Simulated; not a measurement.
# Ge4Pt3, a composed functional: a self-consistent calculation at fixed positions

Program: an electronic-structure code (development build), plane waves with its own PAW datasets. The cell is a known structure type with other elements put in, then strained and with its atoms displaced. It was generated, and needn't be a real material.

## Input

Lengths are in Å, energies in eV and positions fractional. Keys for the starting density, mixing and convergence are left out.

```yaml
crystal:
  lattice:
    - [-3.651682, 3.550816, 3.541883]
    - [3.672619, -3.768273, 3.780277]
    - [3.682812, 3.799403, -3.75934]
  atoms:
    - { symbol: Ge, position: [0.480245, 0.509372, 0.483193] }
    - { symbol: Ge, position: [0.056305, 0.024479, 0.525465] }
    - { symbol: Ge, position: [0.483937, 0.029998, 0.015055] }
    - { symbol: Ge, position: [0.999167, 0.496311, 0.992615] }
    - { symbol: Pt, position: [0.018094, 0.513771, 0.480256] }
    - { symbol: Pt, position: [0.45755, 0.979113, 0.491521] }
    - { symbol: Pt, position: [0.527253, 0.520144, 0.026219] }
kpoints:
  mp_grid: { grid: [3, 2, 2], shift: [0, 0, 0] }
magnetization:
  spin_polarized: false
scf:
  occupations: { method: fermi_dirac, width: 0.0753 }
hamiltonian:
  pseudopotentials: { kind: paw }
  xc: { preset: r2scan0, exx: 0.147 }
basis:
  ecutwfc: 500
```

## Result

The hybrid ran on the mesh above. Its free energy and density were then corrected to a 4×4×4 mesh, by adding the change that an r2SCAN run showed between the two meshes.

- Free energy: -54805.9426 eV per cell, -7829.4204 eV per atom (its zero depends on the PAW datasets)
- Valence electrons: 110
- k-points at the start of the run: 8
- Spin: not polarised

Electrons near each atom are the smooth valence density's integral over a sphere (radii in Å: Ge 1.40, Pt 1.40). The spheres may overlap, only waves up to 11 Å⁻¹ are summed, and the values aren't ionic charges.

| Atom | Electrons |
|---|---|
| Ge 1 | 12.29 |
| Ge 2 | 12.36 |
| Ge 3 | 12.26 |
| Ge 4 | 12.28 |
| Pt 5 | 16.66 |
| Pt 6 | 16.71 |
| Pt 7 | 16.65 |

Long-wave Fourier components of the smooth valence density, as its integral over the cell times exp(-iG·r), in electrons:

| h k l | d, Å | Re | Im |
|---|---|---|---|
| 0 1 -1 | 5.341 | -15.8 | -7.86 |
| 0 0 1 | 5.218 | -15.1 | -5.12 |
| 0 1 0 | 5.202 | -15.4 | 1.51 |
| 1 -1 0 | 5.173 | -14.9 | -5.71 |
| 1 0 -1 | 5.170 | -14.6 | 6.60 |
| 1 0 0 | 5.034 | -14.8 | -9.86 |
| 1 -1 -1 | 3.678 | -3.31 | -3.06 |
| 1 -1 1 | 3.670 | -3.16 | -0.60 |
| 1 1 -1 | 3.656 | -4.80 | 2.76 |
| 0 1 -2 | 3.063 | -10.0 | 6.55 |
| 0 2 -1 | 3.053 | -10.4 | 0.90 |
| 1 -2 1 | 3.051 | -10.5 | 1.36 |
| 1 1 -2 | 3.049 | -9.62 | -1.52 |
| 1 0 -2 | 3.032 | -11.0 | -10.5 |

This state isn't known to be the ground state.
